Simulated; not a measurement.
# BaPdO3, PBEsol with spin-orbit coupling: a self-consistent calculation at fixed positions

Program: an electronic-structure code (development build), plane waves with its own PAW datasets. The cell is a known structure type with other elements put in, at an estimated volume. It was generated, and needn't be a real material.

## Input

Lengths are in Å, energies in eV and positions fractional. Keys for the starting density, mixing and convergence are left out.

```yaml
crystal:
  lattice:
    - [4.06016824, 0.0, 0.0]
    - [0.0, 4.06016824, 0.0]
    - [0.0, 0.0, 4.06016824]
  atoms:
    - { symbol: Ba, position: [0.5, 0.5, 0.5] }
    - { symbol: Pd, position: [0.0, 0.0, 0.0], spin: 1, spin_axis: [0.0, 0.0, 1.0] }
    - { symbol: O, position: [0.0, 0.5, 0.0] }
    - { symbol: O, position: [0.5, 0.0, 0.0] }
    - { symbol: O, position: [0.0, 0.0, 0.5] }
kpoints:
  mp_grid: { grid: [5, 5, 5], shift: [0.5, 0.5, 0.5] }
magnetization:
  noncollinear: true
  spin_orbit: true
scf:
  occupations: { method: fermi_dirac }
hamiltonian:
  pseudopotentials: { kind: paw_fr }
  xc: pbesol
basis:
  ecutwfc: 420
```

## Result

- Free energy: -14457.8428 eV per cell, -2891.5686 eV per atom (its zero depends on the PAW datasets)
- Energy extrapolated to zero smearing: -14457.7666 eV per cell
- Valence electrons: 46
- k-points at the start of the run: 18
- Spin: spinor wavefunctions, with every site's spin moment under 0.01 μB

Electrons near each atom are the smooth valence density's integral over a sphere (radii in Å: Ba 1.40, Pd 1.40, O 0.95). The spheres may overlap, only waves up to 11 Å⁻¹ are summed, and the values aren't ionic charges.

| Atom | Electrons |
|---|---|
| Ba 1 | 7.40 |
| Pd 2 | 17.69 |
| O 3 | 5.59 |
| O 4 | 5.59 |
| O 5 | 5.59 |

Long-wave Fourier components of the smooth valence density, as its integral over the cell times exp(-iG·r), in electrons:

| h k l | d, Å | Re | Im |
|---|---|---|---|
| 0 0 1 | 4.060 | 13.5 | 0.00 |
| 0 1 0 | 4.060 | 13.5 | 0.00 |
| 1 0 0 | 4.060 | 13.5 | 0.00 |
| 0 1 1 | 2.871 | 9.80 | 0.00 |
| 0 1 -1 | 2.871 | 9.80 | 0.00 |
| 1 0 1 | 2.871 | 9.80 | 0.00 |
| 1 0 -1 | 2.871 | 9.80 | 0.00 |
| 1 1 0 | 2.871 | 9.80 | 0.00 |
| 1 -1 0 | 2.871 | 9.80 | 0.00 |
| 1 1 1 | 2.344 | -3.65 | 0.00 |
| 1 1 -1 | 2.344 | -3.65 | 0.00 |
| 1 -1 1 | 2.344 | -3.65 | 0.00 |
| 1 -1 -1 | 2.344 | -3.65 | 0.00 |
| 0 0 2 | 2.030 | 17.6 | 0.00 |

This state isn't known to be the ground state.
